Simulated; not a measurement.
# EuRh2Ge2, PBE: a self-consistent calculation at fixed positions

Program: an electronic-structure code (development build), plane waves with its own PAW datasets. The cell is a known structure type with other elements put in, at an estimated volume. It was generated, and needn't be a real material.

## Input

Lengths are in Å, energies in eV and positions fractional. Keys for the starting density, mixing and convergence are left out.

```yaml
crystal:
  lattice:
    - [0.0, 4.18544056, 0.0]
    - [4.18544056, 0.0, 0.0]
    - [2.09272028, 2.09272028, -5.22197517]
  atoms:
    - { symbol: Eu, position: [0.0, 0.0, 0.0], spin: 7, spin_axis: [0.65615, -0.65762, -0.37013] }
    - { symbol: Rh, position: [0.75, 0.25, 0.5], spin: 1, spin_axis: [-0.49552, -0.5162, 0.69857] }
    - { symbol: Rh, position: [0.25, 0.75, 0.5], spin: 1, spin_axis: [-0.70862, 0.65308, -0.2671] }
    - { symbol: Ge, position: [0.3755, 0.3755, 0.249] }
    - { symbol: Ge, position: [0.6245, 0.6245, 0.751] }
kpoints:
  mp_grid: { grid: [5, 5, 4], shift: [0.0, 0.0, 0.0] }
magnetization:
  noncollinear: true
  spin_orbit: false
scf:
  occupations: { method: fermi_dirac }
hamiltonian:
  pseudopotentials: { kind: paw }
  xc: pbe
basis:
  ecutwfc: 420
```

## Result

- Free energy: -30166.4597 eV per cell, -6033.2919 eV per atom (its zero depends on the PAW datasets)
- Energy extrapolated to zero smearing: -30166.3943 eV per cell
- Valence electrons: 79
- k-points at the start of the run: 55
- Spin: spinor wavefunctions
- Total spin moment of the cell: about (4.5, -4.5, -2.5) μB

Electrons near each atom are the smooth valence density's integral over a sphere (radii in Å: Eu 1.40, Rh 1.40, Ge 1.40). The spheres may overlap, only waves up to 11 Å⁻¹ are summed, and the values aren't ionic charges. The spin moments are the program's own, under a smooth weight round each atom that overlaps its neighbours', so an atom can show some of a neighbour's spin and they needn't add up to the total.

| Atom | Electrons | Spin moment (x, y, z), μB |
|---|---|---|
| Eu 1 | 14.80 | 4.14, -4.14, -2.33 |
| Rh 2 | 16.44 | 0.00, 0.00, 0.00 |
| Rh 3 | 16.44 | 0.00, 0.00, 0.00 |
| Ge 4 | 13.36 | 0.00, 0.00, 0.00 |
| Ge 5 | 13.36 | 0.00, 0.00, 0.00 |

Long-wave Fourier components of the smooth valence density, as its integral over the cell times exp(-iG·r), in electrons:

| h k l | d, Å | Re | Im |
|---|---|---|---|
| 0 0 1 | 5.222 | -15.2 | 0.00 |
| 0 1 0 | 3.885 | -3.82 | 0.00 |
| 0 1 1 | 3.885 | -3.82 | 0.00 |
| 1 0 0 | 3.885 | -3.82 | 0.00 |
| 1 0 1 | 3.885 | -3.82 | 0.00 |
| 1 1 1 | 2.960 | 7.53 | 0.00 |
| 1 -1 0 | 2.960 | 7.53 | 0.00 |
| 0 1 2 | 2.676 | 21.3 | 0.00 |
| 0 1 -1 | 2.676 | 21.3 | 0.00 |
| 1 0 2 | 2.676 | 21.3 | 0.00 |
| 1 0 -1 | 2.676 | 21.3 | 0.00 |
| 0 0 2 | 2.611 | 9.28 | 0.00 |
| 1 1 0 | 2.575 | 26.9 | 0.00 |
| 1 1 2 | 2.575 | 26.9 | 0.00 |

This state isn't known to be the ground state.
